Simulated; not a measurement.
# Mn2O4, PBE +U: a self-consistent calculation at fixed positions

Program: an electronic-structure code (development build), plane waves with its own PAW datasets. The cell is a known structure type with other elements put in, at an estimated volume. It was generated, and needn't be a real material.

## Input

Lengths are in Å, energies in eV and positions fractional. Keys for the starting density, mixing and convergence are left out.

```yaml
crystal:
  lattice:
    - [4.43558105, 0.0, 0.0]
    - [0.0, 4.43558105, 0.0]
    - [0.0, 0.0, 2.91573664]
  atoms:
    - { symbol: Mn, position: [0.0, 0.0, 0.0], spin: 3.0 }
    - { symbol: Mn, position: [0.5, 0.5, 0.5], spin: -3.0 }
    - { symbol: O, position: [0.304, 0.304, 0.0] }
    - { symbol: O, position: [0.696, 0.696, 0.0] }
    - { symbol: O, position: [0.804, 0.196, 0.5] }
    - { symbol: O, position: [0.196, 0.804, 0.5] }
kpoints:
  mp_grid: { grid: [4, 4, 6], shift: [0.5, 0.5, 0.5] }
magnetization:
  spin_polarized: true
scf:
  occupations: { method: fermi_dirac }
hamiltonian:
  pseudopotentials: { kind: paw }
  xc: pbe
  hubbard:
    projectors: all-electron-ortho-atomic
    sites: [{ species: Mn, l: d, u_eff: 1.83 }]
basis:
  ecutwfc: 420
```

## Result

- Free energy: -10065.0156 eV per cell, -1677.5026 eV per atom (its zero depends on the PAW datasets)
- Energy extrapolated to zero smearing: -10065.0104 eV per cell
- Valence electrons: 54
- k-points at the start of the run: 18
- Spin: collinear
- Total spin moment of the cell: about 0.0 μB

Electrons near each atom are the smooth valence density's integral over a sphere (radii in Å: Mn 1.40, O 0.95). The spheres may overlap, only waves up to 11 Å⁻¹ are summed, and the values aren't ionic charges. The spin moments are the program's own, from other spheres that don't overlap.

| Atom | Electrons | Spin moment, μB |
|---|---|---|
| Mn 1 | 15.67 | 2.44 |
| Mn 2 | 15.67 | -2.44 |
| O 3 | 5.72 | -0.03 |
| O 4 | 5.72 | -0.03 |
| O 5 | 5.72 | 0.03 |
| O 6 | 5.72 | 0.03 |

Long-wave Fourier components of the smooth valence density, as its integral over the cell times exp(-iG·r), in electrons:

| h k l | d, Å | Re | Im |
|---|---|---|---|
| 1 1 0 | 3.136 | 22.7 | 0.00 |
| 1 -1 0 | 3.136 | 22.7 | 0.00 |
| 0 1 1 | 2.437 | 12.6 | 0.00 |
| 0 1 -1 | 2.437 | 12.6 | 0.00 |
| 1 0 1 | 2.437 | 12.6 | 0.00 |
| 1 0 -1 | 2.437 | 12.6 | 0.00 |
| 0 2 0 | 2.218 | 5.80 | 0.00 |
| 2 0 0 | 2.218 | 5.80 | 0.00 |
| 1 1 1 | 2.135 | -11.7 | 0.00 |
| 1 1 -1 | 2.135 | -11.7 | 0.00 |
| 1 -1 1 | 2.135 | 11.7 | 0.00 |
| 1 -1 -1 | 2.135 | 11.7 | 0.00 |
| 1 2 0 | 1.984 | 7.08 | 0.00 |
| 1 -2 0 | 1.984 | -7.08 | 0.00 |

This state isn't known to be the ground state.
